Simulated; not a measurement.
# As2Fe2S6, PBE: a self-consistent calculation at fixed positions

Program: an electronic-structure code (development build), plane waves with its own PAW datasets. The cell is a known structure type with other elements put in, then strained and with its atoms displaced. It was generated, and needn't be a real material.

## Input

Lengths are in Å, energies in eV and positions fractional. Keys for the starting density, mixing and convergence are left out.

```yaml
crystal:
  lattice:
    - [6.060907, 0.072239, 0.03142]
    - [-2.967892, 5.140443, 0.026421]
    - [-2.9765, 1.740652, 6.301444]
  atoms:
    - { symbol: As, position: [0.556117, 0.443022, 0.673707] }
    - { symbol: Fe, position: [0.831956, 0.153734, 0.488768] }
    - { symbol: Fe, position: [0.161036, 0.839606, 0.501322] }
    - { symbol: S, position: [0.562312, 0.057281, 0.742984] }
    - { symbol: S, position: [0.940932, 0.764924, 0.742907] }
    - { symbol: S, position: [0.249698, 0.429735, 0.754312] }
    - { symbol: As, position: [0.445407, 0.553743, 0.330464] }
    - { symbol: S, position: [0.408143, 0.907701, 0.245668] }
    - { symbol: S, position: [0.0839, 0.24196, 0.242735] }
    - { symbol: S, position: [0.747828, 0.591311, 0.243095] }
kpoints:
  mp_grid: { grid: [4, 4, 3], shift: [0.5, 0.0, 0.5] }
magnetization:
  spin_polarized: false
scf:
  occupations: { method: fermi_dirac }
  lower_state_search: "off"
hamiltonian:
  pseudopotentials: { kind: paw }
  xc: pbe
basis:
  ecutwfc: 420
```

## Result

- Free energy: -24083.4038 eV per cell, -2408.3404 eV per atom (its zero depends on the PAW datasets)
- Energy extrapolated to zero smearing: -24083.2828 eV per cell
- Valence electrons: 98
- k-points at the start of the run: 24
- Spin: not polarised

Electrons near each atom are the smooth valence density's integral over a sphere (radii in Å: As 1.40, Fe 1.40, S 1.32). The spheres may overlap, only waves up to 11 Å⁻¹ are summed, and the values aren't ionic charges.

| Atom | Electrons |
|---|---|
| As 1 | 14.88 |
| Fe 2 | 15.29 |
| Fe 3 | 15.51 |
| S 4 | 5.35 |
| S 5 | 5.34 |
| S 6 | 5.36 |
| As 7 | 15.20 |
| S 8 | 5.49 |
| S 9 | 5.39 |
| S 10 | 5.44 |

Long-wave Fourier components of the smooth valence density, as its integral over the cell times exp(-iG·r), in electrons:

| h k l | d, Å | Re | Im |
|---|---|---|---|
| 0 0 1 | 6.302 | -41.6 | -0.76 |
| 1 0 0 | 5.112 | -9.34 | -0.94 |
| 1 -1 -1 | 4.991 | -11.7 | 1.00 |
| 0 1 0 | 4.971 | -7.41 | 1.45 |
| 1 0 -1 | 4.580 | 2.53 | 0.06 |
| 0 1 1 | 4.570 | 1.49 | -0.74 |
| 1 -1 0 | 4.541 | 6.80 | -0.07 |
| 1 0 1 | 3.553 | -7.85 | -0.84 |
| 1 -1 -2 | 3.489 | -5.92 | 0.27 |
| 0 1 -1 | 3.462 | -9.40 | -0.24 |
| 0 0 2 | 3.151 | -4.43 | 0.74 |
| 0 1 2 | 3.077 | 18.7 | 0.00 |
| 1 -1 1 | 3.054 | 14.9 | -0.15 |
| 1 0 -2 | 3.051 | 17.6 | 0.46 |

This state isn't known to be the ground state.
